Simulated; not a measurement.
# Cu, PBE: a self-consistent calculation at fixed positions

Program: an electronic-structure code (development build), plane waves with its own PAW datasets. The system is an isolated atom, molecule or cluster in a periodic box.

## Input

Lengths are in Å, energies in eV and positions fractional. Keys for the starting density, mixing and convergence are left out.

```yaml
crystal:
  lattice:
    - [5.97145, 0.0, 0.0]
    - [0.0, 6.182607, 0.0]
    - [0.0, 0.0, 7.252383]
  atoms:
    - { symbol: Cu, position: [0.626342, 0.638021, 0.744666] }
kpoints:
  mp_grid: { grid: [1, 1, 1], shift: [0.0, 0.0, 0.0] }
magnetization:
  spin_polarized: false
scf:
  occupations: { method: fermi_dirac }
  lower_state_search: "off"
hamiltonian:
  pseudopotentials: { kind: paw }
  xc: pbe
basis:
  ecutwfc: 420
```

## Result

- Free energy: -6621.7615 eV per cell, -6621.7615 eV per atom (its zero depends on the PAW datasets)
- Energy extrapolated to zero smearing: -6621.6745 eV per cell
- Valence electrons: 19
- k-points at the start of the run: 1
- Spin: not polarised

Electrons near each atom are the smooth valence density's integral over a sphere (radii in Å: Cu 1.40). The spheres may overlap, only waves up to 11 Å⁻¹ are summed, and the values aren't ionic charges.

| Atom | Electrons |
|---|---|
| Cu 1 | 17.87 |

Long-wave Fourier components of the smooth valence density, as its integral over the cell times exp(-iG·r), in electrons:

| h k l | d, Å | Re | Im |
|---|---|---|---|
| 0 0 1 | 7.252 | -0.60 | 17.9 |
| 0 1 0 | 6.183 | -11.4 | 13.4 |
| 1 0 0 | 5.971 | -12.3 | 12.5 |
| 0 1 1 | 4.705 | -12.4 | -11.3 |
| 0 1 -1 | 4.705 | 13.2 | 10.4 |
| 1 0 1 | 4.610 | -11.5 | -12.1 |
| 1 0 -1 | 4.610 | 12.3 | 11.3 |
| 1 1 0 | 4.295 | -1.48 | -16.4 |
| 1 -1 0 | 4.295 | 16.4 | 1.20 |
| 1 1 1 | 3.696 | 15.7 | -0.89 |
| 1 1 -1 | 3.696 | -15.6 | 1.95 |
| 1 -1 1 | 3.696 | -1.68 | 15.7 |
| 1 -1 -1 | 3.696 | 0.63 | -15.8 |
| 0 0 2 | 3.626 | -15.7 | -1.05 |

This state isn't known to be the ground state.
